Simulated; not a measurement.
# Cd9Ni2Cs3Os, PBE: a self-consistent calculation at fixed positions

Program: an electronic-structure code (development build), plane waves with its own PAW datasets. The cell is a crystal's, with a point defect. It was generated, and needn't be a real material.

## Input

Lengths are in Å, energies in eV and positions fractional. Keys for the starting density, mixing and convergence are left out.

```yaml
crystal:
  lattice:
    - [3.564559, 6.202013, -0.016029]
    - [-3.590312, 6.216882, 0.05377]
    - [-3.666657, 2.10376, 8.864115]
  atoms:
    - { symbol: Cd, position: [0.706924, 0.021, 0.682454] }
    - { symbol: Cd, position: [0.279058, 0.015455, 0.681844] }
    - { symbol: Cd, position: [0.699378, 0.592118, 0.686121] }
    - { symbol: Cd, position: [0.723159, 0.972418, 0.317879] }
    - { symbol: Cd, position: [0.297873, 0.989116, 0.308856] }
    - { symbol: Cd, position: [0.284254, 0.417931, 0.313044] }
    - { symbol: Ni, position: [0.498735, 0.993697, 0.503673] }
    - { symbol: Cs, position: [0.99702, 0.00236, 0.998236] }
    - { symbol: Cd, position: [0.496757, 0.493329, 0.005418] }
    - { symbol: Cd, position: [0.011377, 0.487905, 0.001512] }
    - { symbol: Cd, position: [0.494421, 0.004915, 0.002634] }
    - { symbol: Ni, position: [0.385251, 0.236898, 0.137657] }
    - { symbol: Os, position: [0.621874, 0.755769, 0.867106] }
    - { symbol: Cs, position: [0.224554, 0.56116, 0.654803] }
    - { symbol: Cs, position: [0.780011, 0.434928, 0.344638] }
kpoints:
  mp_grid: { grid: [3, 3, 2], shift: [0.5, 0.5, 0.0] }
magnetization:
  spin_polarized: false
scf:
  occupations: { method: fermi_dirac }
  lower_state_search: "off"
hamiltonian:
  pseudopotentials: { kind: paw }
  xc: pbe
basis:
  ecutwfc: 420
```

## Result

- Free energy: -114358.3412 eV per cell, -7623.8894 eV per atom (its zero depends on the PAW datasets)
- Energy extrapolated to zero smearing: -114358.2283 eV per cell
- Valence electrons: 259
- k-points at the start of the run: 10
- Spin: not polarised

Electrons near each atom are the smooth valence density's integral over a sphere (radii in Å: Cd 1.40, Ni 1.38, Cs 1.40, Os 1.40). The spheres may overlap, only waves up to 11 Å⁻¹ are summed, and the values aren't ionic charges.

| Atom | Electrons |
|---|---|
| Cd 1 | 18.99 |
| Cd 2 | 19.06 |
| Cd 3 | 19.03 |
| Cd 4 | 18.90 |
| Cd 5 | 18.94 |
| Cd 6 | 18.85 |
| Ni 7 | 18.08 |
| Cs 8 | 6.75 |
| Cd 9 | 19.03 |
| Cd 10 | 19.03 |
| Cd 11 | 19.01 |
| Ni 12 | 18.35 |
| Os 13 | 15.44 |
| Cs 14 | 6.73 |
| Cs 15 | 6.72 |

Long-wave Fourier components of the smooth valence density, as its integral over the cell times exp(-iG·r), in electrons:

| h k l | d, Å | Re | Im |
|---|---|---|---|
| 0 0 1 | 8.822 | 14.9 | -3.24 |
| 0 1 1 | 6.072 | -73.2 | -4.79 |
| 1 1 0 | 6.037 | -74.6 | 1.91 |
| 1 0 0 | 6.007 | -74.0 | -4.00 |
| 1 0 -1 | 5.635 | 35.2 | -4.68 |
| 1 1 1 | 5.634 | 35.5 | 6.69 |
| 0 1 0 | 5.579 | 35.3 | -3.92 |
| 0 1 2 | 4.573 | -34.6 | -3.50 |
| 1 1 -1 | 4.514 | -34.4 | -2.25 |
| 1 0 1 | 4.489 | -35.5 | -2.07 |
| 0 0 2 | 4.411 | -4.62 | -7.31 |
| 1 0 -2 | 4.050 | -1.91 | -6.41 |
| 1 1 2 | 4.040 | -3.28 | 1.62 |
| 0 1 -1 | 3.989 | -3.51 | -5.84 |

This state isn't known to be the ground state.
